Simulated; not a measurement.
# S4La2, PBE: a self-consistent calculation at fixed positions

Program: an electronic-structure code (development build), plane waves with its own PAW datasets. The cell is a known structure type with other elements put in, at an estimated volume. It was generated, and needn't be a real material.

## Input

Lengths are in Å, energies in eV and positions fractional. Keys for the starting density, mixing and convergence are left out.

```yaml
crystal:
  lattice:
    - [4.068429, 0.0, 0.0]
    - [0.0, 4.068429, 0.0]
    - [0.0, 0.0, 8.312666]
  atoms:
    - { symbol: S, position: [0.0, 0.0, 0.0] }
    - { symbol: S, position: [0.5, 0.5, 0.0] }
    - { symbol: S, position: [0.5, 0.0, 0.63] }
    - { symbol: S, position: [0.0, 0.5, 0.37] }
    - { symbol: La, position: [0.5, 0.0, 0.27] }
    - { symbol: La, position: [0.0, 0.5, 0.73] }
kpoints:
  mp_grid: { grid: [5, 5, 2], shift: [0.5, 0.5, 0.0] }
magnetization:
  spin_polarized: false
scf:
  occupations: { method: fermi_dirac }
  lower_state_search: "off"
hamiltonian:
  pseudopotentials: { kind: paw }
  xc: pbe
basis:
  ecutwfc: 420
```

## Result

- Free energy: -16119.1003 eV per cell, -2686.5167 eV per atom (its zero depends on the PAW datasets)
- Energy extrapolated to zero smearing: -16119.0742 eV per cell
- Valence electrons: 46
- k-points at the start of the run: 12
- Spin: not polarised

Electrons near each atom are the smooth valence density's integral over a sphere (radii in Å: S 1.32, La 1.40). The spheres may overlap, only waves up to 11 Å⁻¹ are summed, and the values aren't ionic charges.

| Atom | Electrons |
|---|---|
| S 1 | 5.16 |
| S 2 | 5.16 |
| S 3 | 5.36 |
| S 4 | 5.36 |
| La 5 | 8.16 |
| La 6 | 8.16 |

Long-wave Fourier components of the smooth valence density, as its integral over the cell times exp(-iG·r), in electrons:

| h k l | d, Å | Re | Im |
|---|---|---|---|
| 0 0 1 | 8.313 | 0.97 | 0.00 |
| 0 0 2 | 4.156 | -4.63 | 0.00 |
| 0 1 1 | 3.654 | 0.00 | -5.35 |
| 0 1 -1 | 3.654 | 0.00 | 5.35 |
| 1 0 1 | 3.654 | 0.00 | 5.35 |
| 1 0 -1 | 3.654 | 0.00 | -5.35 |
| 0 1 2 | 2.907 | 0.00 | -3.18 |
| 0 1 -2 | 2.907 | 0.00 | 3.18 |
| 1 0 2 | 2.907 | 0.00 | 3.18 |
| 1 0 -2 | 2.907 | 0.00 | -3.18 |
| 1 1 0 | 2.877 | -7.59 | 0.00 |
| 1 -1 0 | 2.877 | -7.59 | 0.00 |
| 0 0 3 | 2.771 | 10.3 | 0.00 |
| 1 1 1 | 2.719 | 8.17 | 0.00 |

This state isn't known to be the ground state.
